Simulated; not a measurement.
# PtCdN6C6, r2SCAN: a self-consistent calculation at fixed positions

Program: an electronic-structure code (development build), plane waves with its own PAW datasets. The cell is strained, with displaced atoms. It was generated, and needn't be a real material.

## Input

Lengths are in Å, energies in eV and positions fractional. Keys for the starting density, mixing and convergence are left out.

```yaml
crystal:
  lattice:
    - [0.00233125, 5.35388798, 5.40248895]
    - [5.36144142, 0.00868613, 5.39613407]
    - [5.35845647, 5.34454814, 0.01167108]
  atoms:
    - { symbol: Pt, position: [0.99527781, 0.00946883, 0.00108428] }
    - { symbol: Cd, position: [0.49529934, 0.49551401, 0.50746439] }
    - { symbol: "N", position: [0.71682854, 0.71487334, 0.28620151] }
    - { symbol: "N", position: [0.28698087, 0.28458921, 0.71197244] }
    - { symbol: "N", position: [0.2927652, 0.71936313, 0.70694337] }
    - { symbol: "N", position: [0.71394739, 0.27905995, 0.29077981] }
    - { symbol: "N", position: [0.7176042, 0.28576385, 0.71880398] }
    - { symbol: "N", position: [0.28304165, 0.71344651, 0.28663591] }
    - { symbol: C, position: [0.812349, 0.82430345, 0.18279681] }
    - { symbol: C, position: [0.17719046, 0.19207746, 0.8126862] }
    - { symbol: C, position: [0.19044101, 0.81679349, 0.8129244] }
    - { symbol: C, position: [0.81972614, 0.185409, 0.18392426] }
    - { symbol: C, position: [0.81631742, 0.18586756, 0.8182494] }
    - { symbol: C, position: [0.18788861, 0.81608382, 0.18618771] }
kpoints:
  mp_grid: { grid: [3, 3, 3], shift: [0.5, 0.0, 0.0] }
magnetization:
  spin_polarized: false
scf:
  occupations: { method: fermi_dirac }
  lower_state_search: "off"
hamiltonian:
  pseudopotentials: { kind: paw }
  xc: r2scan
basis:
  ecutwfc: 500
```

## Result

- Free energy: -24616.6869 eV per cell, -1758.3348 eV per atom (its zero depends on the PAW datasets)
- Energy extrapolated to zero smearing: -24616.6869 eV per cell
- Valence electrons: 92
- k-points at the start of the run: 14
- Spin: not polarised

Electrons near each atom are the smooth valence density's integral over a sphere (radii in Å: Pt 1.40, Cd 1.40, N 1.02, C 1.06). The spheres may overlap, only waves up to 11 Å⁻¹ are summed, and the values aren't ionic charges.

| Atom | Electrons |
|---|---|
| Pt 1 | 18.07 |
| Cd 2 | 18.67 |
| N 3 | 5.46 |
| N 4 | 5.51 |
| N 5 | 5.52 |
| N 6 | 5.55 |
| N 7 | 5.60 |
| N 8 | 5.64 |
| C 9 | 4.93 |
| C 10 | 5.00 |
| C 11 | 4.95 |
| C 12 | 5.12 |
| C 13 | 5.19 |
| C 14 | 5.17 |

Long-wave Fourier components of the smooth valence density, as its integral over the cell times exp(-iG·r), in electrons:

| h k l | d, Å | Re | Im |
|---|---|---|---|
| 1 1 1 | 6.204 | 0.65 | -0.89 |
| 1 0 0 | 6.201 | -0.13 | 0.00 |
| 0 1 0 | 6.191 | 0.23 | -1.61 |
| 0 0 1 | 6.186 | -0.48 | 0.73 |
| 1 1 0 | 5.394 | 50.8 | 0.18 |
| 0 1 1 | 5.359 | 50.6 | -1.86 |
| 1 0 1 | 5.345 | 50.5 | 0.30 |
| 1 2 1 | 3.803 | 19.6 | -0.59 |
| 2 1 1 | 3.803 | 19.6 | 0.29 |
| 1 0 -1 | 3.800 | 20.0 | 2.17 |
| 0 1 -1 | 3.790 | 19.6 | 0.46 |
| 1 -1 0 | 3.784 | 19.5 | 1.84 |
| 1 1 2 | 3.784 | 19.6 | -0.54 |
| 2 2 1 | 3.252 | -1.26 | -1.90 |

This state isn't known to be the ground state.
